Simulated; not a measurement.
# CrCaF6, r2SCAN: a self-consistent calculation at fixed positions

Program: an electronic-structure code (development build), plane waves with its own PAW datasets. The cell is strained, with displaced atoms. It was generated, and needn't be a real material.

## Input

Lengths are in Å, energies in eV and positions fractional. Keys for the starting density, mixing and convergence are left out.

```yaml
crystal:
  lattice:
    - [2.718322, 4.669112, 0.050311]
    - [-2.830082, 4.733636, 0.08259]
    - [0.008715, -3.06641, 4.882412]
  atoms:
    - { symbol: Cr, position: [0.999023, 0.990461, 0.983461] }
    - { symbol: Ca, position: [0.490428, 0.480322, 0.478583] }
    - { symbol: F, position: [0.229482, 0.620888, 0.784851] }
    - { symbol: F, position: [0.905275, 0.240154, 0.77188] }
    - { symbol: F, position: [0.615051, 0.913089, 0.746514] }
    - { symbol: F, position: [0.791364, 0.379729, 0.232044] }
    - { symbol: F, position: [0.054328, 0.80315, 0.220928] }
    - { symbol: F, position: [0.368231, 0.066877, 0.215618] }
kpoints:
  mp_grid: { grid: [4, 4, 4], shift: [0.5, 0.5, 0.5] }
magnetization:
  spin_polarized: true
scf:
  occupations: { method: gaussian, width: 0.0487 }
hamiltonian:
  pseudopotentials: { kind: paw }
  xc: r2scan
basis:
  ecutwfc: 500
```

## Result

- Free energy: -10070.4834 eV per cell, -1258.8104 eV per atom (its zero depends on the PAW datasets)
- Energy extrapolated to zero smearing: -10070.4834 eV per cell
- Valence electrons: 66
- k-points at the start of the run: 32
- Spin: collinear
- Total spin moment of the cell: about 2.0 μB

Electrons near each atom are the smooth valence density's integral over a sphere (radii in Å: Cr 1.40, Ca 1.40, F 0.96). The spheres may overlap, only waves up to 11 Å⁻¹ are summed, and the values aren't ionic charges. The spin moments are the program's own, from other spheres that don't overlap.

| Atom | Electrons | Spin moment, μB |
|---|---|---|
| Cr 1 | 13.50 | 1.79 |
| Ca 2 | 8.32 | 0.00 |
| F 3 | 6.68 | -0.01 |
| F 4 | 6.68 | -0.02 |
| F 5 | 6.66 | -0.03 |
| F 6 | 6.67 | -0.03 |
| F 7 | 6.68 | -0.02 |
| F 8 | 6.69 | -0.01 |

Long-wave Fourier components of the smooth valence density, as its integral over the cell times exp(-iG·r), in electrons:

| h k l | d, Å | Re | Im |
|---|---|---|---|
| 0 0 1 | 4.925 | 9.34 | 0.25 |
| 0 1 0 | 4.620 | 8.35 | 0.13 |
| 1 0 0 | 4.510 | 8.42 | 0.49 |
| 1 1 -1 | 4.443 | 9.39 | -0.64 |
| 1 1 0 | 4.016 | 19.5 | -0.03 |
| 0 1 -1 | 3.997 | 19.4 | 1.27 |
| 1 0 -1 | 3.975 | 20.4 | -1.13 |
| 0 1 1 | 2.968 | 12.3 | 1.41 |
| 1 0 1 | 2.917 | 13.5 | -1.14 |
| 1 1 -2 | 2.866 | 13.3 | -2.60 |
| 1 -1 0 | 2.773 | -0.64 | -0.96 |
| 1 2 -1 | 2.755 | -2.28 | 2.49 |
| 2 1 -1 | 2.701 | 0.16 | -0.20 |
| 1 1 1 | 2.533 | 1.03 | -0.02 |

This state isn't known to be the ground state.
